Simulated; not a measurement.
# Sm2In4, PBE +U: a self-consistent calculation at fixed positions

Program: an electronic-structure code (development build), plane waves with its own PAW datasets. The cell is a known structure type with other elements put in, at an estimated volume. It was generated, and needn't be a real material.

## Input

Lengths are in Å, energies in eV and positions fractional. Keys for the starting density, mixing and convergence are left out.

```yaml
crystal:
  lattice:
    - [8.40016972, 0.0, 0.0]
    - [-2.10004243, 3.63738192, 0.0]
    - [0.0, 0.0, 6.58471272]
  atoms:
    - { symbol: Sm, position: [0.0, 0.0, 0.0], spin: 5.0 }
    - { symbol: Sm, position: [0.5, 0.0, 0.0], spin: 5.0 }
    - { symbol: In, position: [0.166665, 0.66667, 0.265] }
    - { symbol: In, position: [0.666665, 0.66667, 0.265] }
    - { symbol: In, position: [0.333335, 0.33333, 0.735] }
    - { symbol: In, position: [0.833335, 0.33333, 0.735] }
kpoints:
  mp_grid: { grid: [3, 5, 3], shift: [0.0, 0.0, 0.5] }
magnetization:
  spin_polarized: true
scf:
  occupations: { method: fermi_dirac, width: 0.0127 }
hamiltonian:
  pseudopotentials: { kind: paw }
  xc: pbe
  hubbard:
    projectors: all-electron-ortho-atomic
    sites: [{ species: Sm, l: f, u_eff: 6.61 }]
basis:
  ecutwfc: 420
```

## Result

- Free energy: -38876.6683 eV per cell, -6479.4447 eV per atom (its zero depends on the PAW datasets)
- Energy extrapolated to zero smearing: -38876.6672 eV per cell
- Valence electrons: 84
- k-points at the start of the run: 23
- Spin: collinear
- Total spin moment of the cell: about 12.8 μB

Electrons near each atom are the smooth valence density's integral over a sphere (radii in Å: Sm 1.40, In 1.40). The spheres may overlap, only waves up to 11 Å⁻¹ are summed, and the values aren't ionic charges. The spin moments are the program's own, from other spheres that don't overlap.

| Atom | Electrons | Spin moment, μB |
|---|---|---|
| Sm 1 | 14.00 | 5.91 |
| Sm 2 | 14.00 | 5.91 |
| In 3 | 11.42 | 0.03 |
| In 4 | 11.42 | 0.03 |
| In 5 | 11.42 | 0.03 |
| In 6 | 11.42 | 0.03 |

Long-wave Fourier components of the smooth valence density, as its integral over the cell times exp(-iG·r), in electrons:

| h k l | d, Å | Re | Im |
|---|---|---|---|
| 0 0 1 | 6.585 | 23.2 | 0.00 |
| 0 1 0 | 3.637 | 3.14 | 0.00 |
| 2 -1 0 | 3.637 | 3.13 | 0.00 |
| 2 0 0 | 3.637 | 3.14 | 0.00 |
| 0 0 2 | 3.292 | -12.6 | 0.00 |
| 0 1 1 | 3.184 | 47.1 | 0.00 |
| 0 1 -1 | 3.184 | -7.17 | 0.00 |
| 2 -1 1 | 3.184 | 47.1 | 0.00 |
| 2 -1 -1 | 3.184 | -7.18 | 0.00 |
| 2 0 1 | 3.184 | -7.19 | 0.00 |
| 2 0 -1 | 3.184 | 47.1 | 0.00 |
| 0 1 2 | 2.441 | 22.6 | 0.00 |
| 0 1 -2 | 2.441 | 30.0 | 0.00 |
| 2 -1 2 | 2.441 | 22.6 | 0.00 |

This state isn't known to be the ground state. An open f shell has many self-consistent states, and a run often ends in a higher one.
